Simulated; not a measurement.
# CoCa11S12, r2SCAN +U: a self-consistent calculation at fixed positions

Program: an electronic-structure code (development build), plane waves with its own PAW datasets. The cell is a crystal's, with a point defect. It was generated, and needn't be a real material.

## Input

Lengths are in Å, energies in eV and positions fractional. Keys for the starting density, mixing and convergence are left out.

```yaml
crystal:
  lattice:
    - [0.0, 5.700383, 5.700383]
    - [5.700383, 0.0, 5.700383]
    - [8.5505745, 8.5505745, 0.0]
  atoms:
    - { symbol: Co, position: [0.0, 0.0, 0.0], spin: 5.0 }
    - { symbol: Ca, position: [0.0, 0.0, 0.333333333] }
    - { symbol: Ca, position: [0.0, 0.0, 0.666666667] }
    - { symbol: Ca, position: [0.0, 0.5, 0.0] }
    - { symbol: Ca, position: [0.0, 0.5, 0.333333333] }
    - { symbol: Ca, position: [0.0, 0.5, 0.666666667] }
    - { symbol: Ca, position: [0.5, 0.0, 0.0] }
    - { symbol: Ca, position: [0.5, 0.0, 0.333333333] }
    - { symbol: Ca, position: [0.5, 0.0, 0.666666667] }
    - { symbol: Ca, position: [0.5, 0.5, 0.0] }
    - { symbol: Ca, position: [0.5, 0.5, 0.333333333] }
    - { symbol: Ca, position: [0.5, 0.5, 0.666666667] }
    - { symbol: S, position: [0.25, 0.25, 0.166666667] }
    - { symbol: S, position: [0.25, 0.25, 0.5] }
    - { symbol: S, position: [0.248534883, 0.248534883, 0.834310078] }
    - { symbol: S, position: [0.248534883, 0.751465117, 0.165689922] }
    - { symbol: S, position: [0.25, 0.75, 0.5] }
    - { symbol: S, position: [0.248534883, 0.751465117, 0.834310078] }
    - { symbol: S, position: [0.751465117, 0.248534883, 0.165689922] }
    - { symbol: S, position: [0.75, 0.25, 0.5] }
    - { symbol: S, position: [0.751465117, 0.248534883, 0.834310078] }
    - { symbol: S, position: [0.751465117, 0.751465117, 0.165689922] }
    - { symbol: S, position: [0.75, 0.75, 0.5] }
    - { symbol: S, position: [0.75, 0.75, 0.833333333] }
kpoints:
  mp_grid: { grid: [3, 3, 2], shift: [0.5, 0.5, 0.5] }
magnetization:
  spin_polarized: true
scf:
  occupations: { method: fermi_dirac, width: 0.0834 }
hamiltonian:
  pseudopotentials: { kind: paw }
  xc: r2scan
  hubbard:
    projectors: all-electron-ortho-atomic
    sites: [{ species: Co, l: d, u_eff: 4.95 }]
basis:
  ecutwfc: 500
total_charge: 2
```

## Result

- Free energy: -36103.4909 eV per cell, -1504.3121 eV per atom (its zero depends on the PAW datasets)
- Energy extrapolated to zero smearing: -36103.3671 eV per cell
- Valence electrons: 197
- k-points at the start of the run: 9 (the crystal's symmetry wasn't imposed)
- Spin: collinear
- Total spin moment of the cell: about 2.7 μB

Electrons near each atom are the smooth valence density's integral over a sphere (radii in Å: Co 1.39, Ca 1.40, S 1.32). The spheres may overlap, only waves up to 11 Å⁻¹ are summed, and the values aren't ionic charges. The spin moments are the program's own, from other spheres that don't overlap.

| Atom | Electrons | Spin moment, μB |
|---|---|---|
| Co 1 | 15.46 | 2.85 |
| Ca 2 | 8.40 | 0.00 |
| Ca 3 | 8.40 | 0.00 |
| Ca 4 | 8.40 | 0.00 |
| Ca 5 | 8.40 | 0.00 |
| Ca 6 | 8.40 | 0.00 |
| Ca 7 | 8.40 | 0.00 |
| Ca 8 | 8.40 | 0.00 |
| Ca 9 | 8.40 | 0.00 |
| Ca 10 | 8.39 | 0.00 |
| Ca 11 | 8.39 | 0.00 |
| Ca 12 | 8.39 | 0.00 |
| S 13 | 5.36 | 0.00 |
| S 14 | 5.36 | -0.01 |
| S 15 | 5.31 | -0.02 |
| S 16 | 5.31 | -0.03 |
| S 17 | 5.35 | -0.02 |
| S 18 | 5.31 | -0.03 |
| S 19 | 5.31 | -0.03 |
| S 20 | 5.35 | -0.02 |
| S 21 | 5.31 | -0.03 |
| S 22 | 5.31 | -0.02 |
| S 23 | 5.36 | -0.01 |
| S 24 | 5.36 | 0.00 |

Eigenvalues of the Hubbard occupation matrices (spin up; spin down):

- Co 1 3d: 1.00 1.00 1.00 1.00 1.00; 0.01 0.07 0.07 1.00 1.00

Long-wave Fourier components of the smooth valence density, as its integral over the cell times exp(-iG·r), in electrons:

| h k l | d, Å | Re | Im |
|---|---|---|---|
| 0 0 1 | 9.873 | 7.24 | 0.00 |
| 1 1 1 | 6.981 | 7.32 | 0.00 |
| 1 0 1 | 6.582 | 7.18 | 0.00 |
| 0 1 0 | 6.582 | 7.40 | 0.00 |
| 1 0 0 | 6.582 | 7.40 | 0.00 |
| 0 1 1 | 6.582 | 7.18 | 0.00 |
| 1 1 0 | 5.700 | 7.04 | 0.00 |
| 1 1 2 | 5.700 | 7.39 | 0.00 |
| 0 0 2 | 4.937 | 7.44 | 0.00 |
| 0 1 -1 | 4.789 | 7.24 | 0.00 |
| 1 0 2 | 4.789 | 6.94 | 0.00 |
| 1 0 -1 | 4.789 | 7.24 | 0.00 |
| 0 1 2 | 4.789 | 6.94 | 0.00 |
| 1 1 3 | 4.031 | 7.00 | 0.00 |

This state isn't known to be the ground state.
